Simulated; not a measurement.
# Li6Hg2, r2SCAN: a self-consistent calculation at fixed positions

Program: an electronic-structure code (development build), plane waves with its own PAW datasets. The cell is a slab in vacuum. It was generated, and needn't be a real material.

## Input

Lengths are in Å, energies in eV and positions fractional. Keys for the starting density, mixing and convergence are left out.

```yaml
crystal:
  lattice:
    - [4.658391, 0.0, 0.0]
    - [2.306006, -4.062262, 0.0]
    - [0.0, 0.0, 16.054949]
  atoms:
    - { symbol: Li, position: [0.470455, 0.38673, 0.135757] }
    - { symbol: Li, position: [0.85028, 0.73343, 0.401795] }
    - { symbol: Li, position: [0.815371, 0.780184, 0.00652] }
    - { symbol: Li, position: [0.132972, 0.065744, 0.290886] }
    - { symbol: Hg, position: [0.162548, 0.119903, 0.097053] }
    - { symbol: Hg, position: [0.453448, 0.452656, 0.327853] }
    - { symbol: Li, position: [0.699635, 0.842679, 0.178484] }
    - { symbol: Li, position: [0.149761, 0.086388, 0.439367] }
kpoints:
  mp_grid: { grid: [5, 5, 1], shift: [0.0, 0.5, 0.0] }
magnetization:
  spin_polarized: false
scf:
  occupations: { method: fermi_dirac, width: 0.0265 }
  lower_state_search: "off"
hamiltonian:
  pseudopotentials: { kind: paw }
  xc: r2scan
basis:
  ecutwfc: 500
```

## Result

- Free energy: -28886.2839 eV per cell, -3610.7855 eV per atom (its zero depends on the PAW datasets)
- Energy extrapolated to zero smearing: -28886.2802 eV per cell
- Valence electrons: 58
- k-points at the start of the run: 13
- Spin: not polarised

Electrons near each atom are the smooth valence density's integral over a sphere (radii in Å: Li 1.40, Hg 1.40). The spheres may overlap, only waves up to 11 Å⁻¹ are summed, and the values aren't ionic charges.

| Atom | Electrons |
|---|---|
| Li 1 | 2.76 |
| Li 2 | 2.54 |
| Li 3 | 2.35 |
| Li 4 | 2.69 |
| Hg 5 | 18.62 |
| Hg 6 | 18.59 |
| Li 7 | 2.61 |
| Li 8 | 2.45 |

Long-wave Fourier components of the smooth valence density, as its integral over the cell times exp(-iG·r), in electrons:

| h k l | d, Å | Re | Im |
|---|---|---|---|
| 0 0 1 | 16.055 | 7.14 | -39.2 |
| 0 0 2 | 8.027 | -2.94 | -1.36 |
| 0 0 3 | 5.352 | 12.1 | -18.8 |
| 0 1 0 | 4.062 | -0.12 | -12.5 |
| 1 0 0 | 4.051 | -4.85 | -15.5 |
| 1 1 0 | 4.031 | 6.28 | -6.03 |
| 0 0 4 | 4.014 | -18.4 | -20.2 |
| 0 1 1 | 3.938 | 4.56 | -0.91 |
| 0 1 -1 | 3.938 | 22.8 | -9.22 |
| 1 0 1 | 3.928 | -0.88 | 2.35 |
| 1 0 -1 | 3.928 | 20.6 | -13.2 |
| 1 1 1 | 3.910 | -10.3 | -20.0 |
| 1 1 -1 | 3.910 | -7.65 | -4.00 |
| 0 1 2 | 3.625 | 4.33 | -18.1 |

This state isn't known to be the ground state.
